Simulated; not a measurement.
# Se16Re8, r2SCAN: a self-consistent calculation at fixed positions

Program: an electronic-structure code (development build), plane waves with its own PAW datasets. The cell is disordered. It was generated, and needn't be a real material.

## Input

Lengths are in Å, energies in eV and positions fractional. Keys for the starting density, mixing and convergence are left out.

```yaml
crystal:
  lattice:
    - [7.754555, 0.577653, 0.737283]
    - [0.137495, 7.891421, 0.239402]
    - [-0.39055, 0.469071, 8.801326]
  atoms:
    - { symbol: Se, position: [0.296239, 0.579861, 0.045722] }
    - { symbol: Se, position: [0.492426, 0.716998, 0.814865] }
    - { symbol: Se, position: [0.142102, 0.182452, 0.42976] }
    - { symbol: Se, position: [0.554467, 0.892171, 0.524995] }
    - { symbol: Se, position: [0.888746, 0.33431, 0.610521] }
    - { symbol: Se, position: [0.1034, 0.871319, 0.00249] }
    - { symbol: Se, position: [0.855254, 0.01907, 0.179494] }
    - { symbol: Se, position: [0.319159, 0.944808, 0.213384] }
    - { symbol: Re, position: [0.197918, 0.84669, 0.577021] }
    - { symbol: Re, position: [0.220963, 0.532042, 0.371787] }
    - { symbol: Re, position: [0.129281, 0.264238, 0.104423] }
    - { symbol: Re, position: [0.813001, 0.444296, 0.926909] }
    - { symbol: Se, position: [0.477669, 0.371051, 0.871113] }
    - { symbol: Se, position: [0.474617, 0.238144, 0.348017] }
    - { symbol: Se, position: [0.786881, 0.361016, 0.294323] }
    - { symbol: Se, position: [0.573673, 0.197451, 0.635404] }
    - { symbol: Re, position: [0.162293, 0.490274, 0.729951] }
    - { symbol: Re, position: [0.841906, 0.752522, 0.70514] }
    - { symbol: Re, position: [0.267422, 0.10856, 0.80366] }
    - { symbol: Re, position: [0.825288, 0.078828, 0.85779] }
    - { symbol: Se, position: [0.898139, 0.749146, 0.389231] }
    - { symbol: Se, position: [0.965629, 0.604262, 0.142442] }
    - { symbol: Se, position: [0.63305, 0.556673, 0.509924] }
    - { symbol: Se, position: [0.833326, 0.062728, 0.471655] }
kpoints:
  mp_grid: { grid: [3, 3, 2], shift: [0.0, 0.5, 0.0] }
magnetization:
  spin_polarized: false
scf:
  occupations: { method: cold, width: 0.0137 }
  lower_state_search: "off"
hamiltonian:
  pseudopotentials: { kind: paw }
  xc: r2scan
basis:
  ecutwfc: 500
```

## Result

- Free energy: -174659.1415 eV per cell, -7277.4642 eV per atom (its zero depends on the PAW datasets)
- Energy extrapolated to zero smearing: -174659.1414 eV per cell
- Valence electrons: 376
- k-points at the start of the run: 10
- Spin: not polarised

Electrons near each atom are the smooth valence density's integral over a sphere (radii in Å: Se 1.40, Re 1.40). The spheres may overlap, only waves up to 11 Å⁻¹ are summed, and the values aren't ionic charges.

| Atom | Electrons |
|---|---|
| Se 1 | 15.00 |
| Se 2 | 14.81 |
| Se 3 | 14.94 |
| Se 4 | 14.96 |
| Se 5 | 14.96 |
| Se 6 | 14.94 |
| Se 7 | 14.93 |
| Se 8 | 14.73 |
| Re 9 | 13.05 |
| Re 10 | 13.04 |
| Re 11 | 13.04 |
| Re 12 | 13.13 |
| Se 13 | 14.97 |
| Se 14 | 14.89 |
| Se 15 | 14.91 |
| Se 16 | 15.04 |
| Re 17 | 13.03 |
| Re 18 | 13.12 |
| Re 19 | 13.05 |
| Re 20 | 13.06 |
| Se 21 | 15.03 |
| Se 22 | 15.06 |
| Se 23 | 14.87 |
| Se 24 | 15.15 |

Long-wave Fourier components of the smooth valence density, as its integral over the cell times exp(-iG·r), in electrons:

| h k l | d, Å | Re | Im |
|---|---|---|---|
| 0 0 1 | 8.783 | -30.1 | 3.75 |
| 0 1 0 | 7.837 | -3.13 | -15.6 |
| 1 0 0 | 7.768 | 27.3 | 4.89 |
| 0 1 1 | 6.088 | -21.5 | 1.07 |
| 1 0 1 | 5.958 | 5.60 | -64.3 |
| 1 1 0 | 5.784 | 15.0 | 8.18 |
| 1 0 -1 | 5.688 | 25.6 | -2.56 |
| 0 1 -1 | 5.633 | -12.4 | 15.7 |
| 1 -1 0 | 5.284 | -6.61 | -9.43 |
| 1 1 1 | 5.049 | 27.9 | 7.18 |
| 1 1 -1 | 4.638 | 12.0 | -0.29 |
| 1 -1 -1 | 4.570 | 13.8 | -6.65 |
| 1 -1 1 | 4.487 | -5.36 | 4.27 |
| 0 0 2 | 4.391 | 9.12 | 10.7 |

This state isn't known to be the ground state.
